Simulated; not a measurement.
# Cr4Si4, r2SCAN: a self-consistent calculation at fixed positions

Program: an electronic-structure code (development build), plane waves with its own PAW datasets. The cell is a known structure type with other elements put in, at an estimated volume. It was generated, and needn't be a real material.

## Input

Lengths are in Å, energies in eV and positions fractional. Keys for the starting density, mixing and convergence are left out.

```yaml
crystal:
  lattice:
    - [3.548859, 0.0, 0.0]
    - [0.0, 6.367937, 0.0]
    - [0.0, 0.0, 4.877965]
  atoms:
    - { symbol: Cr, position: [0.0, 0.5, 0.0] }
    - { symbol: Cr, position: [0.5, 0.5, 0.5] }
    - { symbol: Si, position: [0.0, 0.766, 0.625] }
    - { symbol: Si, position: [0.0, 0.234, 0.625] }
    - { symbol: Si, position: [0.5, 0.288, 0.078] }
    - { symbol: Si, position: [0.5, 0.712, 0.078] }
    - { symbol: Cr, position: [0.5, 0.0, 0.5] }
    - { symbol: Cr, position: [0.0, 0.0, 0.0] }
kpoints:
  mp_grid: { grid: [5, 3, 4], shift: [0.5, 0.5, 0.5] }
magnetization:
  spin_polarized: false
scf:
  occupations: { method: fermi_dirac }
  lower_state_search: "off"
hamiltonian:
  pseudopotentials: { kind: paw }
  xc: r2scan
basis:
  ecutwfc: 500
```

## Result

- Free energy: -16084.0844 eV per cell, -2010.5106 eV per atom (its zero depends on the PAW datasets)
- Energy extrapolated to zero smearing: -16083.9223 eV per cell
- Valence electrons: 72
- k-points at the start of the run: 12
- Spin: not polarised

Electrons near each atom are the smooth valence density's integral over a sphere (radii in Å: Cr 1.40, Si 1.40). The spheres may overlap, only waves up to 11 Å⁻¹ are summed, and the values aren't ionic charges.

| Atom | Electrons |
|---|---|
| Cr 1 | 14.08 |
| Cr 2 | 13.52 |
| Si 3 | 3.72 |
| Si 4 | 3.72 |
| Si 5 | 3.75 |
| Si 6 | 3.75 |
| Cr 7 | 13.56 |
| Cr 8 | 13.53 |

Long-wave Fourier components of the smooth valence density, as the integral over the cell of the density times exp(-iG·r), in electrons:

| h k l | d, Å | Re | Im |
|---|---|---|---|
| 0 1 0 | 6.368 | -0.86 | 0.00 |
| 0 0 1 | 4.878 | 0.89 | 1.18 |
| 0 1 1 | 3.872 | -1.11 | 0.78 |
| 0 1 -1 | 3.872 | -1.11 | -0.78 |
| 1 0 0 | 3.549 | 0.07 | 0.00 |
| 0 2 0 | 3.184 | 34.3 | 0.00 |
| 1 1 0 | 3.100 | 0.78 | 0.00 |
| 1 -1 0 | 3.100 | 0.78 | 0.00 |
| 1 0 1 | 2.870 | 33.6 | 2.26 |
| 1 0 -1 | 2.870 | 33.6 | -2.26 |
| 0 2 1 | 2.666 | -0.01 | -0.34 |
| 0 2 -1 | 2.666 | -0.01 | 0.34 |
| 1 1 1 | 2.616 | 0.14 | -0.06 |
| 1 1 -1 | 2.616 | 0.14 | 0.06 |

This state isn't known to be the ground state. Spin polarisation was switched off, and a magnetic state may lie much lower.
